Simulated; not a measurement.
# PbF11Zr2Pd, a composed functional: a self-consistent calculation at fixed positions

Program: an electronic-structure code (development build), plane waves with its own PAW datasets. The cell is a crystal's, with a point defect. It was generated, and needn't be a real material.

## Input

Lengths are in Å, energies in eV and positions fractional. Keys for the starting density, mixing and convergence are left out.

```yaml
crystal:
  lattice:
    - [6.070586, -2.143843, 5.067385]
    - [-0.993114, 5.842036, 0.037528]
    - [-2.229608, -1.926903, 5.0707]
  atoms:
    - { symbol: Pb, position: [0.000406, 0.006915, 0.014099] }
    - { symbol: F, position: [0.355338, 0.73298, 0.255597] }
    - { symbol: F, position: [0.652165, 0.249508, 0.743138] }
    - { symbol: F, position: [0.518414, 0.490126, 0.49333] }
    - { symbol: F, position: [0.707304, 0.214679, 0.226157] }
    - { symbol: F, position: [0.300972, 0.799061, 0.777998] }
    - { symbol: Zr, position: [0.227209, 0.517982, 0.47409] }
    - { symbol: Zr, position: [0.764218, 0.495049, 0.498163] }
    - { symbol: Pd, position: [0.507969, 0.007346, 0.004665] }
    - { symbol: F, position: [0.987649, 0.34057, 0.340369] }
    - { symbol: F, position: [0.010138, 0.662663, 0.641786] }
    - { symbol: F, position: [0.308878, 0.221582, 0.194969] }
    - { symbol: F, position: [0.690569, 0.783729, 0.838054] }
    - { symbol: F, position: [0.114516, 0.274169, 0.72862] }
    - { symbol: F, position: [0.88637, 0.713382, 0.273278] }
kpoints:
  mp_grid: { grid: [3, 4, 4], shift: [0.5, 0.0, 0.0] }
magnetization:
  spin_polarized: false
scf:
  occupations: { method: cold, width: 0.023 }
  lower_state_search: "off"
hamiltonian:
  pseudopotentials: { kind: paw }
  xc: { exchange: r2scan, correlation: pbe }
basis:
  ecutwfc: 500
```

## Result

- Free energy: -36214.6074 eV per cell, -2414.3072 eV per atom (its zero depends on the PAW datasets)
- Energy extrapolated to zero smearing: -36214.6073 eV per cell
- Valence electrons: 133
- k-points at the start of the run: 26
- Spin: not polarised

Electrons near each atom are the smooth valence density's integral over a sphere (radii in Å: Pb 1.40, F 0.96, Zr 1.40, Pd 1.40). The spheres may overlap, only waves up to 11 Å⁻¹ are summed, and the values aren't ionic charges.

| Atom | Electrons |
|---|---|
| Pb 1 | 11.73 |
| F 2 | 6.85 |
| F 3 | 6.78 |
| F 4 | 6.78 |
| F 5 | 6.78 |
| F 6 | 6.73 |
| Zr 7 | 10.31 |
| Zr 8 | 10.43 |
| Pd 9 | 17.11 |
| F 10 | 6.82 |
| F 11 | 6.81 |
| F 12 | 6.72 |
| F 13 | 6.72 |
| F 14 | 6.78 |
| F 15 | 6.87 |

Long-wave Fourier components of the smooth valence density, as its integral over the cell times exp(-iG·r), in electrons:

| h k l | d, Å | Re | Im |
|---|---|---|---|
| 1 0 0 | 7.300 | -2.25 | 2.02 |
| 0 0 1 | 5.459 | -0.05 | -4.09 |
| 0 1 0 | 5.428 | -2.07 | -1.23 |
| 1 -1 0 | 5.233 | -14.6 | -0.57 |
| 1 0 1 | 5.082 | -12.5 | -0.05 |
| 1 -1 1 | 4.629 | -1.32 | 2.50 |
| 0 1 -1 | 4.163 | 57.7 | -2.87 |
| 1 0 -1 | 3.895 | -9.92 | 1.26 |
| 1 1 0 | 3.810 | -5.85 | -0.01 |
| 2 -1 1 | 3.697 | 2.76 | -3.25 |
| 2 0 0 | 3.650 | 5.47 | -2.79 |
| 2 -1 0 | 3.613 | 38.5 | 0.54 |
| 0 1 1 | 3.597 | 40.1 | 1.83 |
| 2 0 1 | 3.505 | 40.8 | -0.36 |

This state isn't known to be the ground state.
